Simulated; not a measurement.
# O3SrHf, r2SCAN: a self-consistent calculation at fixed positions

Program: an electronic-structure code (development build), plane waves with its own PAW datasets. The cell is strained, with displaced atoms. It was generated, and needn't be a real material.

## Input

Lengths are in Å, energies in eV and positions fractional. Keys for the starting density, mixing and convergence are left out.

```yaml
crystal:
  lattice:
    - [4.158841, 0.028339, -0.125487]
    - [0.028339, 4.070447, 0.060709]
    - [-0.125487, 0.060709, 4.216986]
  atoms:
    - { symbol: O, position: [0.494637, 0.993815, 0.996553] }
    - { symbol: O, position: [0.039869, 0.530685, 0.017432] }
    - { symbol: O, position: [0.985466, 0.987458, 0.461608] }
    - { symbol: Sr, position: [0.495159, 0.520605, 0.523144] }
    - { symbol: Hf, position: [0.996876, 0.013628, 0.001148] }
kpoints:
  mp_grid: { grid: [4, 5, 4], shift: [0.5, 0.0, 0.5] }
magnetization:
  spin_polarized: false
scf:
  occupations: { method: fermi_dirac }
  lower_state_search: "off"
hamiltonian:
  pseudopotentials: { kind: paw }
  xc: r2scan
basis:
  ecutwfc: 500
```

## Result

- Free energy: -21003.6620 eV per cell, -4200.7324 eV per atom (its zero depends on the PAW datasets)
- Energy extrapolated to zero smearing: -21003.6620 eV per cell
- Valence electrons: 54
- k-points at the start of the run: 40
- Spin: not polarised

Electrons near each atom are the smooth valence density's integral over a sphere (radii in Å: O 0.95, Sr 1.40, Hf 1.40). The spheres may overlap, only waves up to 11 Å⁻¹ are summed, and the values aren't ionic charges.

| Atom | Electrons |
|---|---|
| O 1 | 5.77 |
| O 2 | 5.81 |
| O 3 | 5.78 |
| Sr 4 | 7.96 |
| Hf 5 | 24.58 |

Long-wave Fourier components of the smooth valence density, as the integral over the cell of the density times exp(-iG·r), in electrons:

| h k l | d, Å | Re | Im |
|---|---|---|---|
| 0 0 1 | 4.210 | 19.8 | -0.99 |
| 1 0 0 | 4.153 | 19.3 | -0.82 |
| 0 1 0 | 4.069 | 19.5 | 0.73 |
| 1 0 -1 | 3.050 | 17.5 | 1.30 |
| 0 1 1 | 2.970 | 17.4 | -2.65 |
| 1 1 0 | 2.929 | 17.4 | 0.82 |
| 1 -1 0 | 2.885 | 16.7 | 2.83 |
| 0 1 -1 | 2.883 | 16.9 | -0.09 |
| 1 0 1 | 2.871 | 16.7 | -3.59 |
| 1 -1 -1 | 2.453 | -0.08 | 1.42 |
| 1 1 -1 | 2.428 | 0.01 | 0.32 |
| 1 1 1 | 2.381 | 0.86 | -0.14 |
| 1 -1 1 | 2.313 | 0.18 | 0.99 |
| 0 0 2 | 2.105 | 24.8 | 0.08 |

This state isn't known to be the ground state.
